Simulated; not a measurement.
# I2Na2O4H8, a composed functional: a self-consistent calculation at fixed positions

Program: an electronic-structure code (development build), plane waves with its own PAW datasets. The cell is a slab in vacuum. It was generated, and needn't be a real material.

## Input

Lengths are in Å, energies in eV and positions fractional. Keys for the starting density, mixing and convergence are left out.

```yaml
crystal:
  lattice:
    - [7.131469, 0.0, 0.0]
    - [1.698418, 8.186907, 0.0]
    - [0.0, 0.0, 20.41547646]
  atoms:
    - { symbol: I, position: [0.6712, 0.196475, 0.4163508] }
    - { symbol: I, position: [0.366861, 0.735099, 0.42271996] }
    - { symbol: Na, position: [0.256938, 0.389619, 0.44801596] }
    - { symbol: Na, position: [0.194547, 0.139975, 0.5836492] }
    - { symbol: O, position: [0.493909, 0.995442, 0.54560712] }
    - { symbol: O, position: [0.938437, 0.549002, 0.4857848] }
    - { symbol: O, position: [0.310211, 0.389879, 0.56079611] }
    - { symbol: O, position: [0.125485, 0.145213, 0.47230707] }
    - { symbol: H, position: [0.414036, 0.397269, 0.56653593] }
    - { symbol: H, position: [0.013753, 0.133968, 0.46094333] }
    - { symbol: H, position: [0.238245, 0.474158, 0.58206937] }
    - { symbol: H, position: [0.199524, 0.049339, 0.45170912] }
    - { symbol: H, position: [0.466267, 0.904189, 0.52843816] }
    - { symbol: H, position: [0.964869, 0.643296, 0.50872142] }
    - { symbol: H, position: [0.583685, 0.051089, 0.51313651] }
    - { symbol: H, position: [0.863312, 0.473985, 0.51658364] }
kpoints:
  mp_grid: { grid: [3, 3, 1], shift: [0.0, 0.5, 0.0] }
magnetization:
  spin_polarized: false
scf:
  occupations: { method: fermi_dirac }
  lower_state_search: "off"
hamiltonian:
  pseudopotentials: { kind: paw }
  xc: { exchange: { rpbe: 0.25, slater: 0.75 }, correlation: pbe }
efield:
  axis: 3
  dipole_correction: true
basis:
  ecutwfc: 420
```

## Result

- Free energy: -19964.1398 eV per cell, -1247.7587 eV per atom (its zero depends on the PAW datasets)
- Energy extrapolated to zero smearing: -19964.1352 eV per cell
- Valence electrons: 84
- k-points at the start of the run: 5
- Spin: not polarised

Electrons near each atom are the smooth valence density's integral over a sphere (radii in Å: I 1.40, Na 1.40, O 0.95, H 0.66). The spheres may overlap, only waves up to 11 Å⁻¹ are summed, and the values aren't ionic charges.

| Atom | Electrons |
|---|---|
| I 1 | 15.07 |
| I 2 | 15.06 |
| Na 3 | 8.26 |
| Na 4 | 8.25 |
| O 5 | 5.95 |
| O 6 | 5.82 |
| O 7 | 6.25 |
| O 8 | 6.10 |
| H 9 | 1.76 |
| H 10 | 1.41 |
| H 11 | 1.25 |
| H 12 | 1.05 |
| H 13 | 1.24 |
| H 14 | 1.03 |
| H 15 | 0.76 |
| H 16 | 0.75 |

Long-wave Fourier components of the smooth valence density, as its integral over the cell times exp(-iG·r), in electrons:

| h k l | d, Å | Re | Im |
|---|---|---|---|
| 0 0 1 | 20.416 | -76.2 | -11.9 |
| 0 0 2 | 10.208 | 55.4 | 20.1 |
| 0 1 0 | 8.187 | 2.09 | -18.0 |
| 0 1 1 | 7.599 | 0.72 | 17.9 |
| 0 1 -1 | 7.599 | -3.32 | 14.5 |
| 1 0 0 | 6.983 | -13.7 | -22.2 |
| 0 0 3 | 6.805 | -27.8 | -22.6 |
| 1 0 1 | 6.607 | 15.7 | 26.1 |
| 1 0 -1 | 6.607 | 6.91 | 15.1 |
| 0 1 2 | 6.387 | -4.17 | -14.7 |
| 0 1 -2 | 6.387 | 2.67 | -7.97 |
| 1 1 0 | 5.942 | -2.56 | 0.49 |
| 1 0 2 | 5.763 | -12.0 | -24.4 |
| 1 0 -2 | 5.763 | 1.93 | -7.36 |

This state isn't known to be the ground state.
